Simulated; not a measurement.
# O4N4Nb4, PBE: a self-consistent calculation at fixed positions

Program: an electronic-structure code (development build), plane waves with its own PAW datasets. The cell is disordered. It was generated, and needn't be a real material.

## Input

Lengths are in Å, energies in eV and positions fractional. Keys for the starting density, mixing and convergence are left out.

```yaml
crystal:
  lattice:
    - [4.615506, 0.009491, -0.065773]
    - [0.074297, 5.436485, 0.495223]
    - [-0.597241, -0.421668, 5.362969]
  atoms:
    - { symbol: O, position: [0.819886, 0.767406, 0.613023] }
    - { symbol: O, position: [0.348706, 0.48905, 0.288965] }
    - { symbol: O, position: [0.988743, 0.763961, 0.90407] }
    - { symbol: O, position: [0.779021, 0.493828, 0.756808] }
    - { symbol: "N", position: [0.480688, 0.740453, 0.44943] }
    - { symbol: "N", position: [0.50006, 0.815545, 0.763986] }
    - { symbol: "N", position: [0.145473, 0.065809, 0.690947] }
    - { symbol: "N", position: [0.377946, 0.026063, 0.968255] }
    - { symbol: Nb, position: [0.298449, 0.441575, 0.862441] }
    - { symbol: Nb, position: [0.847636, 0.480978, 0.187968] }
    - { symbol: Nb, position: [0.6048, 0.156457, 0.532527] }
    - { symbol: Nb, position: [0.06648, 0.973911, 0.26815] }
kpoints:
  mp_grid: { grid: [4, 4, 4], shift: [0.0, 0.0, 0.0] }
magnetization:
  spin_polarized: false
scf:
  occupations: { method: fermi_dirac }
  lower_state_search: "off"
hamiltonian:
  pseudopotentials: { kind: paw }
  xc: pbe
basis:
  ecutwfc: 420
```

## Result

- Free energy: -21994.6020 eV per cell, -1832.8835 eV per atom (its zero depends on the PAW datasets)
- Energy extrapolated to zero smearing: -21994.4843 eV per cell
- Valence electrons: 96
- k-points at the start of the run: 36
- Spin: not polarised

Electrons near each atom are the smooth valence density's integral over a sphere (radii in Å: O 0.95, N 1.02, Nb 1.40). The spheres may overlap, only waves up to 11 Å⁻¹ are summed, and the values aren't ionic charges.

| Atom | Electrons |
|---|---|
| O 1 | 5.59 |
| O 2 | 5.57 |
| O 3 | 5.64 |
| O 4 | 5.62 |
| N 5 | 4.74 |
| N 6 | 4.71 |
| N 7 | 4.67 |
| N 8 | 4.65 |
| Nb 9 | 11.26 |
| Nb 10 | 11.29 |
| Nb 11 | 11.32 |
| Nb 12 | 11.28 |

Long-wave Fourier components of the smooth valence density, as its integral over the cell times exp(-iG·r), in electrons:

| h k l | d, Å | Re | Im |
|---|---|---|---|
| 0 1 0 | 5.458 | -3.80 | 4.06 |
| 0 0 1 | 5.370 | -2.34 | 4.74 |
| 1 0 0 | 4.579 | 0.51 | -0.05 |
| 0 1 1 | 3.853 | -12.9 | 1.97 |
| 0 1 -1 | 3.804 | -7.50 | 1.06 |
| 1 0 -1 | 3.721 | 9.18 | -1.55 |
| 1 1 0 | 3.536 | -1.05 | 0.62 |
| 1 -1 0 | 3.481 | 5.12 | -11.4 |
| 1 0 1 | 3.288 | 6.88 | -16.2 |
| 1 1 -1 | 3.081 | 0.34 | 9.01 |
| 1 -1 -1 | 3.069 | 1.64 | -5.43 |
| 1 1 1 | 2.841 | -7.82 | -10.7 |
| 1 -1 1 | 2.793 | -0.22 | -3.18 |
| 0 2 0 | 2.729 | 13.5 | 2.95 |

This state isn't known to be the ground state.
